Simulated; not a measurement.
# PdSr2O2, ωPBEh: a self-consistent calculation at fixed positions

Program: an electronic-structure code (development build), plane waves with its own PAW datasets. The cell is a known structure type with other elements put in, at an estimated volume. It was generated, and needn't be a real material.

## Input

Lengths are in Å, energies in eV and positions fractional. Keys for the starting density, mixing and convergence are left out.

```yaml
crystal:
  lattice:
    - [0.0, 3.637374, 0.0]
    - [4.572698, 0.0, 0.0]
    - [2.286349, 1.818687, -5.718318]
  atoms:
    - { symbol: Pd, position: [0.0, 0.0, 0.0], spin: 1.0 }
    - { symbol: Sr, position: [0.265, 0.265, 0.47] }
    - { symbol: Sr, position: [0.735, 0.735, 0.53] }
    - { symbol: O, position: [0.643, 0.143, 0.714] }
    - { symbol: O, position: [0.357, 0.857, 0.286] }
kpoints:
  mp_grid: { grid: [3, 3, 2], shift: [0, 0, 0] }
magnetization:
  spin_polarized: true
scf:
  occupations: { method: fermi_dirac }
hamiltonian:
  pseudopotentials: { kind: paw }
  xc: wpbeh
basis:
  ecutwfc: 420
```

## Result

The hybrid ran on the mesh above. Its free energy and density were then corrected to a 5×4×3 mesh, by adding the change that a PBE run showed between the two meshes.

- Free energy: -15199.5925 eV per cell, -3039.9185 eV per atom (its zero depends on the PAW datasets)
- Valence electrons: 50
- k-points at the start of the run: 10
- Spin: collinear, with every site's spin moment under 0.01 μB

Electrons near each atom are the smooth valence density's integral over a sphere (radii in Å: Pd 1.40, Sr 1.40, O 0.95). The spheres may overlap, only waves up to 11 Å⁻¹ are summed, and the values aren't ionic charges.

| Atom | Electrons |
|---|---|
| Pd 1 | 17.11 |
| Sr 2 | 8.36 |
| Sr 3 | 8.36 |
| O 4 | 5.68 |
| O 5 | 5.68 |

Long-wave Fourier components of the smooth valence density, as its integral over the cell times exp(-iG·r), in electrons:

| h k l | d, Å | Re | Im |
|---|---|---|---|
| 0 0 1 | 5.718 | -1.67 | 0.00 |
| 0 1 0 | 4.246 | 19.9 | 0.00 |
| 0 1 1 | 4.246 | 19.9 | 0.00 |
| 1 0 0 | 3.466 | 5.83 | 0.00 |
| 1 0 1 | 3.466 | 5.83 | 0.00 |
| 0 1 2 | 2.928 | 5.70 | 0.00 |
| 0 1 -1 | 2.928 | 5.71 | 0.00 |
| 0 0 2 | 2.859 | 11.7 | 0.00 |
| 1 1 1 | 2.847 | 11.2 | 0.00 |
| 1 -1 0 | 2.847 | 11.2 | 0.00 |
| 1 0 2 | 2.632 | 20.4 | 0.00 |
| 1 0 -1 | 2.632 | 20.4 | 0.00 |
| 1 1 0 | 2.548 | 4.72 | 0.00 |
| 1 1 2 | 2.548 | 4.72 | 0.00 |

This state isn't known to be the ground state.
